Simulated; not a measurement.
# Dy4Ge4Al2, PBE: a self-consistent calculation at fixed positions

Program: an electronic-structure code (development build), plane waves with its own PAW datasets. The cell matches entry 2208444 of the Crystallography Open Database, at 1.028 times its volume per atom.

## Input

Lengths are in Å, energies in eV and positions fractional. Keys for the starting density, mixing and convergence are left out.

```yaml
crystal:
  lattice:
    - [7.08479, 0.0, 0.0]
    - [0.0, 7.08479, 0.0]
    - [0.0, 0.0, 4.33122]
  atoms:
    - { symbol: Dy, position: [0.17662, 0.67662, 0.5] }
    - { symbol: Dy, position: [0.32338, 0.17662, 0.5] }
    - { symbol: Dy, position: [0.82338, 0.32338, 0.5] }
    - { symbol: Dy, position: [0.67662, 0.82338, 0.5] }
    - { symbol: Ge, position: [0.6275, 0.1275, 0.0] }
    - { symbol: Ge, position: [0.8725, 0.6275, 0.0] }
    - { symbol: Ge, position: [0.3725, 0.8725, 0.0] }
    - { symbol: Ge, position: [0.1275, 0.3725, 0.0] }
    - { symbol: Al, position: [0.0, 0.0, 0.0] }
    - { symbol: Al, position: [0.5, 0.5, 0.0] }
kpoints:
  mp_grid: { grid: [3, 3, 4], shift: [0.0, 0.0, 0.0] }
magnetization:
  spin_polarized: false
scf:
  occupations: { method: fermi_dirac }
  lower_state_search: "off"
hamiltonian:
  pseudopotentials: { kind: paw }
  xc: pbe
basis:
  ecutwfc: 420
```

## Result

- Free energy: -60669.2273 eV per cell, -6066.9227 eV per atom (its zero depends on the PAW datasets)
- Energy extrapolated to zero smearing: -60667.7100 eV per cell
- Valence electrons: 142
- k-points at the start of the run: 9
- Spin: not polarised

Electrons near each atom are the smooth valence density's integral over a sphere (radii in Å: Dy 1.40, Ge 1.40, Al 1.40). The spheres may overlap, only waves up to 11 Å⁻¹ are summed, and the values aren't ionic charges.

| Atom | Electrons |
|---|---|
| Dy 1 | 17.93 |
| Dy 2 | 17.93 |
| Dy 3 | 17.93 |
| Dy 4 | 17.93 |
| Ge 5 | 13.09 |
| Ge 6 | 13.09 |
| Ge 7 | 13.09 |
| Ge 8 | 13.09 |
| Al 9 | 1.88 |
| Al 10 | 1.88 |

Long-wave Fourier components of the smooth valence density, as the integral over the cell of the density times exp(-iG·r), in electrons:

| h k l | d, Å | Re | Im |
|---|---|---|---|
| 1 1 0 | 5.010 | -33.0 | 0.00 |
| 1 -1 0 | 5.010 | -33.0 | 0.00 |
| 0 0 1 | 4.331 | -13.8 | 0.00 |
| 0 2 0 | 3.542 | -33.6 | 0.00 |
| 2 0 0 | 3.542 | -33.6 | 0.00 |
| 1 1 1 | 3.276 | -7.71 | 0.00 |
| 1 1 -1 | 3.276 | -7.71 | 0.00 |
| 1 -1 1 | 3.276 | -7.71 | 0.00 |
| 1 -1 -1 | 3.276 | -7.71 | 0.00 |
| 1 2 0 | 3.168 | -8.63 | 0.00 |
| 1 -2 0 | 3.168 | 8.63 | 0.00 |
| 2 1 0 | 3.168 | 8.63 | 0.00 |
| 2 -1 0 | 3.168 | -8.63 | 0.00 |
| 0 2 1 | 2.742 | 27.9 | 0.00 |

This state isn't known to be the ground state. Spin polarisation was switched off, and a magnetic state may lie much lower.
